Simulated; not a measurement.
# Er4Se8Ag4, a composed functional: a self-consistent calculation at fixed positions

Program: an electronic-structure code (development build), plane waves with its own PAW datasets. The cell is strained, with displaced atoms. It was generated, and needn't be a real material.

## Input

Lengths are in Å, energies in eV and positions fractional. Keys for the starting density, mixing and convergence are left out.

```yaml
crystal:
  lattice:
    - [6.907138, -0.074468, -0.149641]
    - [-0.149479, 13.253815, 0.1836]
    - [-0.09083, 0.05552, 4.130436]
  atoms:
    - { symbol: Er, position: [0.255102, 0.113394, 0.235187] }
    - { symbol: Er, position: [0.207231, 0.8313, 0.768836] }
    - { symbol: Er, position: [0.790092, 0.34106, 0.786909] }
    - { symbol: Er, position: [0.727341, 0.62425, 0.283241] }
    - { symbol: Se, position: [0.488757, 0.020629, 0.766464] }
    - { symbol: Se, position: [0.004265, 0.969741, 0.237536] }
    - { symbol: Se, position: [0.940055, 0.478623, 0.209756] }
    - { symbol: Se, position: [0.503367, 0.534113, 0.715547] }
    - { symbol: Se, position: [0.100735, 0.231983, 0.750067] }
    - { symbol: Se, position: [0.418618, 0.778285, 0.210077] }
    - { symbol: Se, position: [0.54532, 0.263008, 0.290969] }
    - { symbol: Se, position: [0.894537, 0.73474, 0.776372] }
    - { symbol: Ag, position: [0.266817, 0.388454, 0.004726] }
    - { symbol: Ag, position: [0.222777, 0.627888, 0.582425] }
    - { symbol: Ag, position: [0.79369, 0.114789, 0.974117] }
    - { symbol: Ag, position: [0.699286, 0.869766, 0.522796] }
kpoints:
  mp_grid: { grid: [3, 2, 4], shift: [0.5, 0.0, 0.5] }
magnetization:
  spin_polarized: false
scf:
  occupations: { method: fermi_dirac }
  lower_state_search: standard
hamiltonian:
  pseudopotentials: { kind: paw }
  xc: { exchange: r2scan, correlation: pbesol }
basis:
  ecutwfc: 500
```

## Result

- Free energy: -122772.1086 eV per cell, -7673.2568 eV per atom (its zero depends on the PAW datasets)
- Energy extrapolated to zero smearing: -122771.3668 eV per cell
- Valence electrons: 292
- k-points at the start of the run: 12
- Spin: not polarised

Electrons near each atom are the smooth valence density's integral over a sphere (radii in Å: Er 1.40, Se 1.40, Ag 1.40). The spheres may overlap, only waves up to 11 Å⁻¹ are summed, and the values aren't ionic charges.

| Atom | Electrons |
|---|---|
| Er 1 | 19.99 |
| Er 2 | 20.19 |
| Er 3 | 19.94 |
| Er 4 | 20.06 |
| Se 5 | 15.14 |
| Se 6 | 15.21 |
| Se 7 | 15.27 |
| Se 8 | 15.27 |
| Se 9 | 15.27 |
| Se 10 | 15.35 |
| Se 11 | 15.15 |
| Se 12 | 15.41 |
| Ag 13 | 17.97 |
| Ag 14 | 18.07 |
| Ag 15 | 18.02 |
| Ag 16 | 18.09 |

Long-wave Fourier components of the smooth valence density, as the integral over the cell of the density times exp(-iG·r), in electrons:

| h k l | d, Å | Re | Im |
|---|---|---|---|
| 0 1 0 | 13.248 | 1.28 | 6.41 |
| 1 0 0 | 6.901 | 2.59 | 0.29 |
| 0 2 0 | 6.624 | -13.6 | -3.69 |
| 1 -1 0 | 6.174 | 0.04 | -6.16 |
| 1 1 0 | 6.068 | 0.74 | -13.8 |
| 1 -2 0 | 4.830 | -1.03 | -0.28 |
| 1 2 0 | 4.729 | -2.57 | 8.69 |
| 0 3 0 | 4.416 | -2.18 | -5.35 |
| 0 0 1 | 4.126 | 10.8 | 12.2 |
| 0 1 1 | 3.970 | -2.48 | -40.7 |
| 0 1 -1 | 3.910 | 9.45 | -32.6 |
| 1 -3 0 | 3.756 | 17.9 | 26.2 |
| 1 3 0 | 3.684 | -15.6 | 10.3 |
| 1 0 -1 | 3.611 | 9.39 | -11.0 |

This state isn't known to be the ground state. Spin polarisation was switched off, and a magnetic state may lie much lower.
